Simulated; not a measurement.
# Lu2Zn2, a composed functional: a self-consistent calculation at fixed positions

Program: an electronic-structure code (development build), plane waves with its own PAW datasets. The cell is strained, with displaced atoms. It was generated, and needn't be a real material.

## Input

Lengths are in Å, energies in eV and positions fractional. Keys for the starting density, mixing and convergence are left out.

```yaml
crystal:
  lattice:
    - [3.778122, 0.002588, -3.575825]
    - [-0.018704, 3.513787, -0.021292]
    - [3.596418, -0.039995, 3.39412]
  atoms:
    - { symbol: Lu, position: [0.997441, 0.981616, 0.001437] }
    - { symbol: Lu, position: [0.501107, 0.997251, 0.506658] }
    - { symbol: Zn, position: [0.992076, 0.497315, 0.497979] }
    - { symbol: Zn, position: [0.495185, 0.489892, 0.004617] }
kpoints:
  mp_grid: { grid: [4, 5, 4], shift: [0.5, 0.0, 0.0] }
magnetization:
  spin_polarized: false
scf:
  occupations: { method: fermi_dirac }
  lower_state_search: "off"
hamiltonian:
  pseudopotentials: { kind: paw }
  xc: { exchange: r2scan, correlation: pbe }
basis:
  ecutwfc: 500
```

## Result

- Free energy: -36134.1776 eV per cell, -9033.5444 eV per atom (its zero depends on the PAW datasets)
- Energy extrapolated to zero smearing: -36134.1361 eV per cell
- Valence electrons: 74
- k-points at the start of the run: 40
- Spin: not polarised

Electrons near each atom are the smooth valence density's integral over a sphere (radii in Å: Lu 1.40, Zn 1.40). The spheres may overlap, only waves up to 11 Å⁻¹ are summed, and the values aren't ionic charges.

| Atom | Electrons |
|---|---|
| Lu 1 | 22.77 |
| Lu 2 | 22.77 |
| Zn 3 | 11.24 |
| Zn 4 | 11.24 |

Long-wave Fourier components of the smooth valence density, as its integral over the cell times exp(-iG·r), in electrons:

| h k l | d, Å | Re | Im |
|---|---|---|---|
| 1 0 0 | 5.194 | -0.01 | 0.70 |
| 0 0 1 | 4.937 | 0.01 | 0.26 |
| 1 0 1 | 3.683 | 19.2 | -1.40 |
| 0 1 0 | 3.513 | 18.7 | 1.73 |
| 1 0 -1 | 3.482 | 18.7 | 0.23 |
| 1 1 0 | 2.912 | -0.16 | 2.26 |
| 1 -1 0 | 2.908 | -0.08 | -1.81 |
| 0 1 -1 | 2.885 | -0.07 | 0.36 |
| 0 1 1 | 2.841 | -0.09 | 2.12 |
| 2 0 0 | 2.597 | 46.6 | 1.52 |
| 1 -1 1 | 2.556 | 46.0 | -2.81 |
| 1 1 1 | 2.529 | 45.6 | 2.48 |
| 1 1 -1 | 2.489 | 45.1 | 4.23 |
| 0 0 2 | 2.468 | 44.9 | -1.77 |

This state isn't known to be the ground state.
